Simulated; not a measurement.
# Mo4S8Ga, PBE: a self-consistent calculation at fixed positions

Program: an electronic-structure code (development build), plane waves with its own PAW datasets. The cell is a slab in vacuum. It was generated, and needn't be a real material.

## Input

Lengths are in Å, energies in eV and positions fractional. Keys for the starting density, mixing and convergence are left out.

```yaml
crystal:
  lattice:
    - [6.834895, 0.0, 0.0]
    - [-0.026521, -6.865878, 0.0]
    - [0.0, 0.0, 18.91540723]
  atoms:
    - { symbol: Mo, position: [0.533704, 0.251084, 0.44752155] }
    - { symbol: Mo, position: [0.957229, 0.262312, 0.44693366] }
    - { symbol: Mo, position: [0.762623, 0.450943, 0.55265183] }
    - { symbol: Mo, position: [0.757502, 0.03729, 0.5503817] }
    - { symbol: S, position: [0.015652, 0.251545, 0.5708597] }
    - { symbol: S, position: [0.491222, 0.255467, 0.5701218] }
    - { symbol: S, position: [0.750709, 0.98239, 0.42945724] }
    - { symbol: S, position: [0.749781, 0.50909, 0.43335155] }
    - { symbol: S, position: [0.519056, 0.762995, 0.57011616] }
    - { symbol: S, position: [0.980042, 0.759989, 0.56663394] }
    - { symbol: S, position: [0.238145, 0.469063, 0.42914031] }
    - { symbol: S, position: [0.254619, 0.02495, 0.43782892] }
    - { symbol: Ga, position: [0.264303, 0.759468, 0.50096612] }
kpoints:
  mp_grid: { grid: [3, 3, 1], shift: [0.5, 0.0, 0.0] }
magnetization:
  spin_polarized: false
scf:
  occupations: { method: fermi_dirac }
hamiltonian:
  pseudopotentials: { kind: paw }
  xc: pbe
basis:
  ecutwfc: 420
efield:
  axis: 3
  dipole_correction: true
```

## Result

- Free energy: -30830.2995 eV per cell, -2371.5615 eV per atom (its zero depends on the PAW datasets)
- Energy extrapolated to zero smearing: -30830.1760 eV per cell
- Valence electrons: 117
- k-points at the start of the run: 5
- Spin: not polarised

Electrons near each atom are the smooth valence density's integral over a sphere (radii in Å: Mo 1.40, S 1.32, Ga 1.40). The spheres may overlap, only waves up to 11 Å⁻¹ are summed, and the values aren't ionic charges.

| Atom | Electrons |
|---|---|
| Mo 1 | 12.87 |
| Mo 2 | 12.97 |
| Mo 3 | 12.98 |
| Mo 4 | 12.91 |
| S 5 | 5.64 |
| S 6 | 5.56 |
| S 7 | 5.51 |
| S 8 | 5.72 |
| S 9 | 5.40 |
| S 10 | 5.39 |
| S 11 | 5.39 |
| S 12 | 5.46 |
| Ga 13 | 12.41 |

Long-wave Fourier components of the smooth valence density, as the integral over the cell of the density times exp(-iG·r), in electrons:

| h k l | d, Å | Re | Im |
|---|---|---|---|
| 0 0 1 | 18.915 | -108 | 0.13 |
| 0 0 2 | 9.458 | 82.5 | -0.17 |
| 0 1 0 | 6.866 | 0.49 | -19.9 |
| 1 0 0 | 6.835 | 0.53 | 18.7 |
| 0 1 1 | 6.454 | -6.61 | 18.5 |
| 0 1 -1 | 6.454 | 5.44 | 17.3 |
| 1 0 1 | 6.428 | -6.13 | -16.5 |
| 1 0 -1 | 6.428 | 5.24 | -17.1 |
| 0 0 3 | 6.305 | -49.4 | 0.12 |
| 0 1 2 | 5.556 | 11.7 | -13.3 |
| 0 1 -2 | 5.556 | -10.1 | -11.2 |
| 1 0 2 | 5.540 | 10.6 | 11.0 |
| 1 0 -2 | 5.540 | -10.1 | 12.2 |
| 1 -1 0 | 4.853 | -19.4 | 0.58 |

This state isn't known to be the ground state.
